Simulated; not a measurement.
# Pd2Eu2Tl4, PBE +U: a self-consistent calculation at fixed positions

Program: an electronic-structure code (development build), plane waves with its own PAW datasets. The cell is strained, with displaced atoms. It was generated, and needn't be a real material.

## Input

Lengths are in Å, energies in eV and positions fractional. Keys for the starting density, mixing and convergence are left out.

```yaml
crystal:
  lattice:
    - [4.350743, -0.00403, -0.004528]
    - [2.180233, -5.316119, -0.049596]
    - [0.00823, -0.071316, -7.803493]
  atoms:
    - { symbol: Pd, position: [0.283026, 0.432353, 0.765811] }
    - { symbol: Pd, position: [0.695758, 0.57313, 0.261176] }
    - { symbol: Eu, position: [0.567254, 0.867236, 0.758105] }
    - { symbol: Eu, position: [0.435615, 0.140821, 0.258748] }
    - { symbol: Tl, position: [0.163492, 0.717613, 0.452675] }
    - { symbol: Tl, position: [0.840056, 0.31232, 0.959226] }
    - { symbol: Tl, position: [0.853423, 0.291316, 0.552984] }
    - { symbol: Tl, position: [0.13954, 0.711225, 0.037814] }
kpoints:
  mp_grid: { grid: [5, 4, 3], shift: [0.5, 0.5, 0.5] }
magnetization:
  spin_polarized: true
scf:
  occupations: { method: cold, width: 0.146 }
hamiltonian:
  pseudopotentials: { kind: paw }
  xc: pbe
  hubbard:
    projectors: all-electron-ortho-atomic
    sites:
      - { species: Eu, l: f, u: 8.25, j: 0.92 }
      - { species: Pd, l: d, u: 1.48, j: 0.84 }
basis:
  ecutwfc: 420
```

## Result

- Free energy: -77256.4956 eV per cell, -9657.0620 eV per atom (its zero depends on the PAW datasets)
- Energy extrapolated to zero smearing: -77256.4976 eV per cell
- Valence electrons: 122
- k-points at the start of the run: 30
- Spin: collinear
- Total spin moment of the cell: about 14.2 μB

Electrons near each atom are the smooth valence density's integral over a sphere (radii in Å: Pd 1.40, Eu 1.40, Tl 1.40). The spheres may overlap, only waves up to 11 Å⁻¹ are summed, and the values aren't ionic charges. The spin moments are the program's own, from other spheres that don't overlap.

| Atom | Electrons | Spin moment, μB |
|---|---|---|
| Pd 1 | 17.49 | -0.02 |
| Pd 2 | 17.47 | -0.02 |
| Eu 3 | 14.94 | 6.91 |
| Eu 4 | 14.92 | 6.91 |
| Tl 5 | 11.46 | 0.00 |
| Tl 6 | 11.49 | 0.00 |
| Tl 7 | 11.45 | -0.01 |
| Tl 8 | 11.48 | 0.00 |

Long-wave Fourier components of the smooth valence density, as its integral over the cell times exp(-iG·r), in electrons:

| h k l | d, Å | Re | Im |
|---|---|---|---|
| 0 0 1 | 7.803 | 0.87 | 0.57 |
| 0 1 0 | 5.313 | -21.4 | 0.65 |
| 0 1 1 | 4.429 | 1.37 | -0.09 |
| 0 1 -1 | 4.355 | -5.32 | 0.51 |
| 1 1 0 | 4.029 | -3.92 | -0.57 |
| 1 0 0 | 4.024 | -9.10 | -0.16 |
| 0 0 2 | 3.901 | -21.4 | 6.97 |
| 1 1 1 | 3.593 | -10.7 | 0.74 |
| 1 0 -1 | 3.583 | -8.19 | -2.61 |
| 1 0 1 | 3.569 | 9.57 | 1.47 |
| 1 1 -1 | 3.567 | 7.93 | 4.09 |
| 0 1 2 | 3.172 | 0.23 | -1.87 |
| 0 1 -2 | 3.118 | 3.23 | 3.21 |
| 1 1 2 | 2.815 | 32.6 | -2.77 |

This state isn't known to be the ground state.
